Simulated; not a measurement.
# Bi2Ca4Cl2O6, PBE: a self-consistent calculation at fixed positions

Program: an electronic-structure code (development build), plane waves with its own PAW datasets. The cell is a known structure type with other elements put in, then strained and with its atoms displaced. It was generated, and needn't be a real material.

## Input

Lengths are in Å, energies in eV and positions fractional. Keys for the starting density, mixing and convergence are left out.

```yaml
crystal:
  lattice:
    - [3.833952, 0.064593, -0.032346]
    - [-1.861036, 3.255029, 0.095726]
    - [-0.155175, 0.440687, 18.223731]
  atoms:
    - { symbol: Bi, position: [0.603436, 0.258009, 0.75208] }
    - { symbol: Bi, position: [0.258954, 0.650721, 0.248706] }
    - { symbol: Ca, position: [0.328911, 0.58408, 0.609649] }
    - { symbol: Ca, position: [0.668169, 0.371125, 0.100031] }
    - { symbol: Ca, position: [0.313618, 0.638532, 0.888204] }
    - { symbol: Ca, position: [0.657678, 0.336551, 0.381786] }
    - { symbol: Cl, position: [0.005667, 0.003518, 0.510737] }
    - { symbol: Cl, position: [0.032631, 0.076482, 0.007126] }
    - { symbol: O, position: [0.692229, 0.362218, 0.643283] }
    - { symbol: O, position: [0.377378, 0.661967, 0.136491] }
    - { symbol: O, position: [0.635064, 0.338249, 0.86584] }
    - { symbol: O, position: [0.309589, 0.620469, 0.361887] }
    - { symbol: O, position: [0.359299, 0.635533, 0.744115] }
    - { symbol: O, position: [0.677947, 0.301364, 0.242529] }
kpoints:
  mp_grid: { grid: [5, 6, 1], shift: [0.0, 0.0, 0.5] }
magnetization:
  spin_polarized: false
scf:
  occupations: { method: fermi_dirac }
  lower_state_search: "off"
hamiltonian:
  pseudopotentials: { kind: paw }
  xc: pbe
basis:
  ecutwfc: 420
```

## Result

- Free energy: -37634.5730 eV per cell, -2688.1838 eV per atom (its zero depends on the PAW datasets)
- Energy extrapolated to zero smearing: -37634.5701 eV per cell
- Valence electrons: 120
- k-points at the start of the run: 16
- Spin: not polarised

Electrons near each atom are the smooth valence density's integral over a sphere (radii in Å: Bi 1.40, Ca 1.40, Cl 1.28, O 0.95). The spheres may overlap, only waves up to 11 Å⁻¹ are summed, and the values aren't ionic charges.

| Atom | Electrons |
|---|---|
| Bi 1 | 13.33 |
| Bi 2 | 13.27 |
| Ca 3 | 8.80 |
| Ca 4 | 8.74 |
| Ca 5 | 8.71 |
| Ca 6 | 8.70 |
| Cl 7 | 6.27 |
| Cl 8 | 6.30 |
| O 9 | 5.80 |
| O 10 | 5.75 |
| O 11 | 5.76 |
| O 12 | 5.77 |
| O 13 | 5.79 |
| O 14 | 5.77 |

Long-wave Fourier components of the smooth valence density, as its integral over the cell times exp(-iG·r), in electrons:

| h k l | d, Å | Re | Im |
|---|---|---|---|
| 0 0 1 | 18.206 | 1.31 | 0.40 |
| 0 0 2 | 9.103 | -23.0 | -1.84 |
| 0 0 3 | 6.069 | 1.84 | 0.09 |
| 0 0 4 | 4.551 | -5.24 | -3.33 |
| 0 0 5 | 3.641 | -1.16 | -0.33 |
| 1 0 0 | 3.360 | -26.7 | -4.09 |
| 1 0 1 | 3.310 | -6.57 | -5.90 |
| 1 0 -1 | 3.299 | 2.71 | 6.71 |
| 0 1 0 | 3.283 | -31.0 | -6.79 |
| 1 -1 0 | 3.261 | -21.9 | 1.35 |
| 0 1 1 | 3.259 | 8.35 | 1.34 |
| 1 -1 -1 | 3.232 | -4.62 | -5.41 |
| 0 1 -1 | 3.204 | -7.34 | -2.58 |
| 1 -1 1 | 3.188 | 2.93 | 3.83 |

This state isn't known to be the ground state.
